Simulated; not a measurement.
# O4PrOs, PBE: a self-consistent calculation at fixed positions

Program: an electronic-structure code (development build), plane waves with its own PAW datasets. The cell is a crystal's, with a point defect. It was generated, and needn't be a real material.

## Input

Lengths are in Å, energies in eV and positions fractional. Keys for the starting density, mixing and convergence are left out.

```yaml
crystal:
  lattice:
    - [4.871254, -0.018722, -0.014875]
    - [-0.018722, 4.938365, -0.039661]
    - [-0.01052, -0.02805, 3.449468]
  atoms:
    - { symbol: O, position: [0.35919, 0.302642, 0.020754] }
    - { symbol: O, position: [0.200679, 0.86419, 0.490815] }
    - { symbol: O, position: [0.67499, 0.690813, 0.88901] }
    - { symbol: O, position: [0.809717, 0.233547, 0.500904] }
    - { symbol: Pr, position: [0.009493, 0.030999, 0.960453] }
    - { symbol: Os, position: [0.498291, 0.50856, 0.47191] }
kpoints:
  mp_grid: { grid: [4, 4, 5], shift: [0.0, 0.5, 0.0] }
magnetization:
  spin_polarized: false
scf:
  occupations: { method: fermi_dirac }
  lower_state_search: "off"
hamiltonian:
  pseudopotentials: { kind: paw }
  xc: pbe
basis:
  ecutwfc: 420
```

## Result

- Free energy: -20588.9447 eV per cell, -3431.4908 eV per atom (its zero depends on the PAW datasets)
- Energy extrapolated to zero smearing: -20588.7891 eV per cell
- Valence electrons: 53
- k-points at the start of the run: 40
- Spin: not polarised

Electrons near each atom are the smooth valence density's integral over a sphere (radii in Å: O 0.95, Pr 1.40, Os 1.40). The spheres may overlap, only waves up to 11 Å⁻¹ are summed, and the values aren't ionic charges.

| Atom | Electrons |
|---|---|
| O 1 | 5.68 |
| O 2 | 5.70 |
| O 3 | 5.66 |
| O 4 | 5.69 |
| Pr 5 | 10.85 |
| Os 6 | 14.90 |

Long-wave Fourier components of the smooth valence density, as its integral over the cell times exp(-iG·r), in electrons:

| h k l | d, Å | Re | Im |
|---|---|---|---|
| 0 1 0 | 4.938 | -3.15 | -2.48 |
| 1 0 0 | 4.871 | -5.69 | -0.16 |
| 1 -1 0 | 3.481 | 19.3 | -1.57 |
| 1 1 0 | 3.454 | 19.8 | -4.85 |
| 0 0 1 | 3.449 | -4.80 | 2.11 |
| 0 1 -1 | 2.849 | 9.94 | -3.09 |
| 1 0 -1 | 2.823 | 9.15 | -2.26 |
| 1 0 1 | 2.807 | 3.00 | 1.29 |
| 0 1 1 | 2.806 | 4.66 | 0.43 |
| 0 2 0 | 2.469 | 0.80 | 0.48 |
| 1 1 -1 | 2.460 | -16.6 | 4.70 |
| 1 -1 1 | 2.459 | 7.95 | 2.33 |
| 1 -1 -1 | 2.442 | 9.24 | -1.19 |
| 2 0 0 | 2.436 | 2.10 | 0.71 |

This state isn't known to be the ground state.
